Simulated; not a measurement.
# Fe2As4, a composed functional: a self-consistent calculation at fixed positions

Program: an electronic-structure code (development build), plane waves with its own PAW datasets. The cell is disordered. It was generated, and needn't be a real material.

## Input

Lengths are in Å, energies in eV and positions fractional. Keys for the starting density, mixing and convergence are left out.

```yaml
crystal:
  lattice:
    - [4.781671, 0.194551, -0.106897]
    - [0.015518, 4.434248, 0.43498]
    - [-0.64034, -0.415238, 4.585061]
  atoms:
    - { symbol: Fe, position: [0.959471, 0.290298, 0.524907] }
    - { symbol: Fe, position: [0.292176, 0.732584, 0.704548] }
    - { symbol: As, position: [0.227993, 0.979242, 0.18986] }
    - { symbol: As, position: [0.930721, 0.549476, 0.018837] }
    - { symbol: As, position: [0.460587, 0.467573, 0.265523] }
    - { symbol: As, position: [0.549521, 0.215692, 0.807165] }
kpoints:
  mp_grid: { grid: [4, 4, 4], shift: [0.0, 0.5, 0.0] }
magnetization:
  spin_polarized: false
scf:
  occupations: { method: fermi_dirac, width: 0.0449 }
  lower_state_search: "off"
hamiltonian:
  pseudopotentials: { kind: paw }
  xc: { exchange: rpbe, correlation: lda }
basis:
  ecutwfc: 420
```

## Result

- Free energy: -28615.8836 eV per cell, -4769.3139 eV per atom (its zero depends on the PAW datasets)
- Energy extrapolated to zero smearing: -28615.8547 eV per cell
- Valence electrons: 92
- k-points at the start of the run: 32
- Spin: not polarised

Electrons near each atom are the smooth valence density's integral over a sphere (radii in Å: Fe 1.40, As 1.40). The spheres may overlap, only waves up to 11 Å⁻¹ are summed, and the values aren't ionic charges.

| Atom | Electrons |
|---|---|
| Fe 1 | 15.61 |
| Fe 2 | 15.73 |
| As 3 | 14.34 |
| As 4 | 14.28 |
| As 5 | 14.39 |
| As 6 | 14.28 |

Long-wave Fourier components of the smooth valence density, as its integral over the cell times exp(-iG·r), in electrons:

| h k l | d, Å | Re | Im |
|---|---|---|---|
| 1 0 0 | 4.718 | -1.15 | -16.2 |
| 0 0 1 | 4.585 | 2.53 | 1.67 |
| 0 1 0 | 4.451 | -13.8 | -8.70 |
| 1 0 -1 | 3.596 | 1.28 | 5.44 |
| 1 1 0 | 3.310 | 14.8 | -10.3 |
| 0 1 1 | 3.216 | -1.43 | 10.5 |
| 0 1 -1 | 3.172 | -0.47 | 6.19 |
| 1 -1 0 | 3.170 | -19.2 | -11.4 |
| 1 0 1 | 3.048 | -6.97 | -0.67 |
| 1 1 -1 | 2.828 | -1.93 | 8.32 |
| 1 -1 -1 | 2.767 | 5.52 | 0.39 |
| 1 1 1 | 2.560 | -20.9 | 10.7 |
| 1 -1 1 | 2.472 | -7.52 | -43.5 |
| 2 0 0 | 2.359 | 11.6 | 13.0 |

This state isn't known to be the ground state.
